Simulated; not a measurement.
# Si2Pt2Lu, r2SCAN: a self-consistent calculation at fixed positions

Program: an electronic-structure code (development build), plane waves with its own PAW datasets. The cell is a crystal's, with a point defect. It was generated, and needn't be a real material.

## Input

Lengths are in Å, energies in eV and positions fractional. Keys for the starting density, mixing and convergence are left out.

```yaml
crystal:
  lattice:
    - [0.06926, 4.145434, 0.108669]
    - [4.267863, 0.06926, 0.01533]
    - [2.14996, 1.975483, -4.907251]
  atoms:
    - { symbol: Si, position: [0.347358, 0.35187, 0.230262] }
    - { symbol: Pt, position: [0.669179, 0.640874, 0.726801] }
    - { symbol: Lu, position: [0.963862, 0.951079, 0.977841] }
    - { symbol: Si, position: [0.760223, 0.230824, 0.543155] }
    - { symbol: Pt, position: [0.259898, 0.739627, 0.478771] }
kpoints:
  mp_grid: { grid: [5, 5, 4], shift: [0.5, 0.0, 0.5] }
magnetization:
  spin_polarized: false
scf:
  occupations: { method: gaussian, width: 0.078 }
  lower_state_search: "off"
hamiltonian:
  pseudopotentials: { kind: paw }
  xc: r2scan
basis:
  ecutwfc: 500
```

## Result

- Free energy: -41097.6803 eV per cell, -8219.5361 eV per atom (its zero depends on the PAW datasets)
- Energy extrapolated to zero smearing: -41097.6756 eV per cell
- Valence electrons: 69
- k-points at the start of the run: 50
- Spin: not polarised

Electrons near each atom are the smooth valence density's integral over a sphere (radii in Å: Si 1.40, Pt 1.40, Lu 1.40). The spheres may overlap, only waves up to 11 Å⁻¹ are summed, and the values aren't ionic charges.

| Atom | Electrons |
|---|---|
| Si 1 | 3.54 |
| Pt 2 | 17.62 |
| Lu 3 | 22.81 |
| Si 4 | 3.80 |
| Pt 5 | 17.43 |

Long-wave Fourier components of the smooth valence density, as its integral over the cell times exp(-iG·r), in electrons:

| h k l | d, Å | Re | Im |
|---|---|---|---|
| 0 0 1 | 4.964 | 2.07 | 13.8 |
| 0 1 0 | 3.928 | 8.48 | 26.1 |
| 0 1 1 | 3.911 | 9.93 | -11.5 |
| 1 0 0 | 3.894 | 10.8 | 3.10 |
| 1 0 1 | 3.751 | 4.51 | 11.1 |
| 1 1 1 | 3.021 | 13.1 | 7.50 |
| 1 -1 0 | 2.924 | 16.6 | -1.62 |
| 1 0 -1 | 2.654 | 27.4 | 13.1 |
| 1 1 0 | 2.631 | 20.0 | -0.12 |
| 0 1 -1 | 2.623 | 23.1 | -1.74 |
| 0 1 2 | 2.607 | 17.7 | 12.3 |
| 1 -1 -1 | 2.556 | 21.7 | -13.8 |
| 1 1 2 | 2.533 | 20.8 | 21.9 |
| 1 0 2 | 2.521 | 22.1 | -6.80 |

This state isn't known to be the ground state.
